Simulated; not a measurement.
# Mn2Cs2C6N6, PBE: a self-consistent calculation at fixed positions

Program: an electronic-structure code (development build), plane waves with its own PAW datasets. The cell is a crystal's, with a point defect. It was generated, and needn't be a real material.

## Input

Lengths are in Å, energies in eV and positions fractional. Keys for the starting density, mixing and convergence are left out.

```yaml
crystal:
  lattice:
    - [0.045747, 5.409309, 5.349379]
    - [5.537036, -0.029213, 5.424339]
    - [5.536569, 5.483802, -0.028746]
  atoms:
    - { symbol: Mn, position: [0.999825, 0.00915, 0.985839] }
    - { symbol: Mn, position: [0.492108, 0.493154, 0.506771] }
    - { symbol: Cs, position: [0.252629, 0.249446, 0.249678] }
    - { symbol: Cs, position: [0.750385, 0.74545, 0.741708] }
    - { symbol: C, position: [0.688371, 0.326095, 0.323518] }
    - { symbol: C, position: [0.330051, 0.670673, 0.317082] }
    - { symbol: C, position: [0.312701, 0.679724, 0.677672] }
    - { symbol: C, position: [0.672943, 0.308273, 0.676742] }
    - { symbol: "N", position: [0.328679, 0.307173, 0.683186] }
    - { symbol: C, position: [0.681281, 0.684327, 0.3138] }
    - { symbol: "N", position: [0.802995, 0.201507, 0.203339] }
    - { symbol: "N", position: [0.207943, 0.802676, 0.197634] }
    - { symbol: "N", position: [0.203308, 0.796155, 0.803983] }
    - { symbol: C, position: [0.80649, 0.211135, 0.794003] }
    - { symbol: "N", position: [0.203183, 0.200513, 0.795872] }
    - { symbol: "N", position: [0.786903, 0.783766, 0.214876] }
kpoints:
  mp_grid: { grid: [3, 3, 3], shift: [0.0, 0.0, 0.0] }
magnetization:
  spin_polarized: false
scf:
  occupations: { method: fermi_dirac }
  lower_state_search: "off"
hamiltonian:
  pseudopotentials: { kind: paw }
  xc: pbe
basis:
  ecutwfc: 420
```

## Result

- Free energy: -22942.6944 eV per cell, -1433.9184 eV per atom (its zero depends on the PAW datasets)
- Energy extrapolated to zero smearing: -22942.5486 eV per cell
- Valence electrons: 102
- k-points at the start of the run: 14
- Spin: not polarised

Electrons near each atom are the smooth valence density's integral over a sphere (radii in Å: Mn 1.40, Cs 1.40, C 1.06, N 1.02). The spheres may overlap, only waves up to 11 Å⁻¹ are summed, and the values aren't ionic charges.

| Atom | Electrons |
|---|---|
| Mn 1 | 14.20 |
| Mn 2 | 15.91 |
| Cs 3 | 6.67 |
| Cs 4 | 6.67 |
| C 5 | 3.98 |
| C 6 | 4.09 |
| C 7 | 3.99 |
| C 8 | 3.93 |
| N 9 | 5.19 |
| C 10 | 4.81 |
| N 11 | 4.90 |
| N 12 | 4.95 |
| N 13 | 4.92 |
| C 14 | 3.84 |
| N 15 | 5.13 |
| N 16 | 5.44 |

Long-wave Fourier components of the smooth valence density, as its integral over the cell times exp(-iG·r), in electrons:

| h k l | d, Å | Re | Im |
|---|---|---|---|
| 0 1 0 | 6.343 | -1.90 | -1.46 |
| 0 0 1 | 6.342 | -2.16 | 1.53 |
| 1 1 1 | 6.297 | -2.08 | -2.23 |
| 1 0 0 | 6.227 | -2.10 | -2.28 |
| 0 1 1 | 5.514 | 34.0 | 0.97 |
| 1 0 1 | 5.460 | 35.6 | -0.16 |
| 1 1 0 | 5.400 | 31.6 | 0.05 |
| 1 1 2 | 3.896 | 28.5 | 1.95 |
| 0 1 -1 | 3.877 | 25.2 | 0.28 |
| 1 2 1 | 3.875 | 24.0 | 1.64 |
| 1 -1 0 | 3.864 | 27.6 | -0.28 |
| 1 0 -1 | 3.842 | 23.7 | -0.40 |
| 2 1 1 | 3.803 | 26.1 | 1.34 |
| 1 2 2 | 3.325 | -2.49 | -2.00 |

This state isn't known to be the ground state.
